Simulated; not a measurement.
# LuS2Rb, a composed functional: a self-consistent calculation at fixed positions

Program: an electronic-structure code (development build), plane waves with its own PAW datasets. The cell is strained, with displaced atoms. It was generated, and needn't be a real material.

## Input

Lengths are in Å, energies in eV and positions fractional. Keys for the starting density, mixing and convergence are left out.

```yaml
crystal:
  lattice:
    - [2.04219, 3.464543, -0.084582]
    - [-1.899523, 3.382174, -0.014418]
    - [-0.181392, -2.391265, 7.873585]
  atoms:
    - { symbol: Lu, position: [0.507294, 0.502087, 0.509786] }
    - { symbol: S, position: [0.249551, 0.250167, 0.693128] }
    - { symbol: S, position: [0.81287, 0.768019, 0.327468] }
    - { symbol: Rb, position: [0.017415, 0.964151, 0.00552] }
kpoints:
  mp_grid: { grid: [3, 3, 1], shift: [0, 0, 0] }
magnetization:
  spin_polarized: false
scf:
  occupations: { method: fermi_dirac }
hamiltonian:
  pseudopotentials: { kind: paw }
  xc:
    exchange: pbe
    correlation: pbe
    exx: { coeff: 0.323, omega: 0.259 }
basis:
  ecutwfc: 420
```

## Result

The hybrid ran on the mesh above. Its free energy and density were then corrected to a 5×5×3 mesh, by adding the change that a PBE run showed between the two meshes.

- Free energy: -19816.0085 eV per cell, -4954.0021 eV per atom (its zero depends on the PAW datasets)
- Valence electrons: 46
- k-points at the start of the run: 5
- Spin: not polarised

Electrons near each atom are the smooth valence density's integral over a sphere (radii in Å: Lu 1.40, S 1.32, Rb 1.40). The spheres may overlap, only waves up to 11 Å⁻¹ are summed, and the values aren't ionic charges.

| Atom | Electrons |
|---|---|
| Lu 1 | 22.82 |
| S 2 | 5.45 |
| S 3 | 5.45 |
| Rb 4 | 7.48 |

Long-wave Fourier components of the smooth valence density, as its integral over the cell times exp(-iG·r), in electrons:

| h k l | d, Å | Re | Im |
|---|---|---|---|
| 0 0 1 | 7.835 | -19.9 | 1.45 |
| 0 0 2 | 3.917 | 19.6 | -2.10 |
| 1 0 0 | 3.416 | -12.2 | 0.04 |
| 1 1 -1 | 3.398 | -12.4 | 0.47 |
| 1 0 -1 | 3.373 | 16.7 | 0.78 |
| 0 1 0 | 3.327 | -13.1 | 1.27 |
| 1 1 0 | 3.260 | 16.7 | 1.00 |
| 0 1 -1 | 3.212 | 16.5 | 1.99 |
| 1 1 -2 | 2.992 | 25.7 | 1.30 |
| 1 0 1 | 2.935 | 25.0 | -3.51 |
| 0 1 1 | 2.932 | 25.5 | -1.06 |
| 1 0 -2 | 2.855 | -9.77 | -1.65 |
| 1 1 1 | 2.730 | -9.81 | 1.35 |
| 0 1 -2 | 2.710 | -9.49 | -0.49 |

This state isn't known to be the ground state.
